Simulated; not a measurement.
# TlHgF3O6, PBEsol: a self-consistent calculation at fixed positions

Program: an electronic-structure code (development build), plane waves with its own PAW datasets. The cell is a slab in vacuum. It was generated, and needn't be a real material.

## Input

Lengths are in Å, energies in eV and positions fractional. Keys for the starting density, mixing and convergence are left out.

```yaml
crystal:
  lattice:
    - [5.361776, 0.0, 0.0]
    - [0.019116, -5.494274, 0.0]
    - [0.0, 0.0, 21.04117841]
  atoms:
    - { symbol: Tl, position: [0.003106, 0.006755, 0.52934366] }
    - { symbol: Hg, position: [0.506743, 0.488237, 0.4094828] }
    - { symbol: F, position: [0.517779, 0.023685, 0.40408144] }
    - { symbol: F, position: [0.97976, 0.490858, 0.40476252] }
    - { symbol: F, position: [0.511869, 0.49258, 0.53292879] }
    - { symbol: O, position: [0.235418, 0.996774, 0.40861166] }
    - { symbol: O, position: [0.752803, 0.017517, 0.40396977] }
    - { symbol: O, position: [0.987827, 0.5316, 0.59603023] }
    - { symbol: O, position: [0.009647, 0.493749, 0.47142173] }
    - { symbol: O, position: [0.505546, 0.263829, 0.5312331] }
    - { symbol: O, position: [0.495561, 0.75799, 0.52421074] }
kpoints:
  mp_grid: { grid: [4, 4, 1], shift: [0.0, 0.0, 0.0] }
magnetization:
  spin_polarized: false
scf:
  occupations: { method: fermi_dirac }
  lower_state_search: "off"
hamiltonian:
  pseudopotentials: { kind: paw }
  xc: pbesol
efield:
  axis: 3
  dipole_correction: true
basis:
  ecutwfc: 420
```

## Result

- Free energy: -30690.2781 eV per cell, -2790.0253 eV per atom (its zero depends on the PAW datasets)
- Energy extrapolated to zero smearing: -30689.9545 eV per cell
- Valence electrons: 90
- k-points at the start of the run: 10
- Spin: not polarised

Electrons near each atom are the smooth valence density's integral over a sphere (radii in Å: Tl 1.40, Hg 1.40, F 0.96, O 0.95). The spheres may overlap, only waves up to 11 Å⁻¹ are summed, and the values aren't ionic charges.

| Atom | Electrons |
|---|---|
| Tl 1 | 10.96 |
| Hg 2 | 18.33 |
| F 3 | 7.09 |
| F 4 | 6.69 |
| F 5 | 7.12 |
| O 6 | 5.32 |
| O 7 | 5.81 |
| O 8 | 5.14 |
| O 9 | 5.48 |
| O 10 | 5.80 |
| O 11 | 5.37 |

Long-wave Fourier components of the smooth valence density, as its integral over the cell times exp(-iG·r), in electrons:

| h k l | d, Å | Re | Im |
|---|---|---|---|
| 0 0 1 | 21.041 | -79.9 | -16.9 |
| 0 0 2 | 10.521 | 53.5 | 26.3 |
| 0 0 3 | 7.014 | -20.5 | -23.9 |
| 0 1 0 | 5.494 | -13.3 | -2.80 |
| 1 0 0 | 5.362 | -12.0 | 2.58 |
| 0 1 1 | 5.316 | 9.42 | 3.90 |
| 0 1 -1 | 5.316 | 13.4 | 0.93 |
| 0 0 4 | 5.260 | -7.86 | 10.6 |
| 1 0 1 | 5.196 | 11.3 | 7.36 |
| 1 0 -1 | 5.196 | 9.43 | -11.4 |
| 0 1 2 | 4.870 | -3.30 | -4.40 |
| 0 1 -2 | 4.870 | -9.52 | 1.63 |
| 1 0 2 | 4.777 | -7.49 | -14.0 |
| 1 0 -2 | 4.777 | -4.65 | 15.2 |

This state isn't known to be the ground state.
